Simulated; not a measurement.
# Sn4Au4Sr4, r2SCAN: a self-consistent calculation at fixed positions

Program: an electronic-structure code (development build), plane waves with its own PAW datasets. The cell is a known structure type with other elements put in, then strained and with its atoms displaced. It was generated, and needn't be a real material.

## Input

Lengths are in Å, energies in eV and positions fractional. Keys for the starting density, mixing and convergence are left out.

```yaml
crystal:
  lattice:
    - [8.186231, 0.106806, 0.008511]
    - [0.065547, 4.976388, -0.009972]
    - [0.009789, -0.018688, 9.361253]
  atoms:
    - { symbol: Sn, position: [0.282799, 0.271724, 0.400764] }
    - { symbol: Sn, position: [0.243917, 0.739433, 0.865214] }
    - { symbol: Sn, position: [0.768865, 0.246667, 0.127025] }
    - { symbol: Sn, position: [0.748591, 0.763099, 0.639373] }
    - { symbol: Au, position: [0.170498, 0.176453, 0.087148] }
    - { symbol: Au, position: [0.340636, 0.767359, 0.547703] }
    - { symbol: Au, position: [0.666138, 0.276631, 0.390841] }
    - { symbol: Au, position: [0.834232, 0.68832, 0.928215] }
    - { symbol: Sr, position: [0.019632, 0.214275, 0.668864] }
    - { symbol: Sr, position: [0.458347, 0.733223, 0.155465] }
    - { symbol: Sr, position: [0.480432, 0.242299, 0.831429] }
    - { symbol: Sr, position: [0.98958, 0.761707, 0.294593] }
kpoints:
  mp_grid: { grid: [3, 4, 2], shift: [0.5, 0.0, 0.0] }
magnetization:
  spin_polarized: false
scf:
  occupations: { method: fermi_dirac }
  lower_state_search: "off"
hamiltonian:
  pseudopotentials: { kind: paw }
  xc: r2scan
basis:
  ecutwfc: 500
```

## Result

- Free energy: -91034.2110 eV per cell, -7586.1843 eV per atom (its zero depends on the PAW datasets)
- Energy extrapolated to zero smearing: -91034.0707 eV per cell
- Valence electrons: 172
- k-points at the start of the run: 14
- Spin: not polarised

Electrons near each atom are the smooth valence density's integral over a sphere (radii in Å: Sn 1.40, Au 1.40, Sr 1.40). The spheres may overlap, only waves up to 11 Å⁻¹ are summed, and the values aren't ionic charges.

| Atom | Electrons |
|---|---|
| Sn 1 | 12.18 |
| Sn 2 | 12.24 |
| Sn 3 | 12.23 |
| Sn 4 | 12.14 |
| Au 5 | 17.73 |
| Au 6 | 17.72 |
| Au 7 | 17.75 |
| Au 8 | 17.72 |
| Sr 9 | 7.98 |
| Sr 10 | 7.99 |
| Sr 11 | 8.00 |
| Sr 12 | 7.97 |

Long-wave Fourier components of the smooth valence density, as its integral over the cell times exp(-iG·r), in electrons:

| h k l | d, Å | Re | Im |
|---|---|---|---|
| 0 0 1 | 9.361 | 1.82 | -5.14 |
| 1 0 0 | 8.184 | -1.49 | -3.48 |
| 1 0 1 | 6.168 | 20.5 | 5.29 |
| 1 0 -1 | 6.155 | 17.8 | 2.03 |
| 0 1 0 | 4.975 | 0.76 | 0.81 |
| 0 0 2 | 4.681 | 17.1 | 1.69 |
| 0 1 -1 | 4.401 | 34.2 | 2.79 |
| 0 1 1 | 4.386 | -33.7 | -0.12 |
| 1 1 0 | 4.302 | 4.76 | -9.58 |
| 1 -1 0 | 4.203 | 1.68 | -12.5 |
| 2 0 0 | 4.092 | -44.6 | 10.4 |
| 1 0 2 | 4.067 | -6.36 | -16.2 |
| 1 0 -2 | 4.059 | -1.44 | -1.09 |
| 1 1 -1 | 3.912 | -12.7 | 5.40 |

This state isn't known to be the ground state.
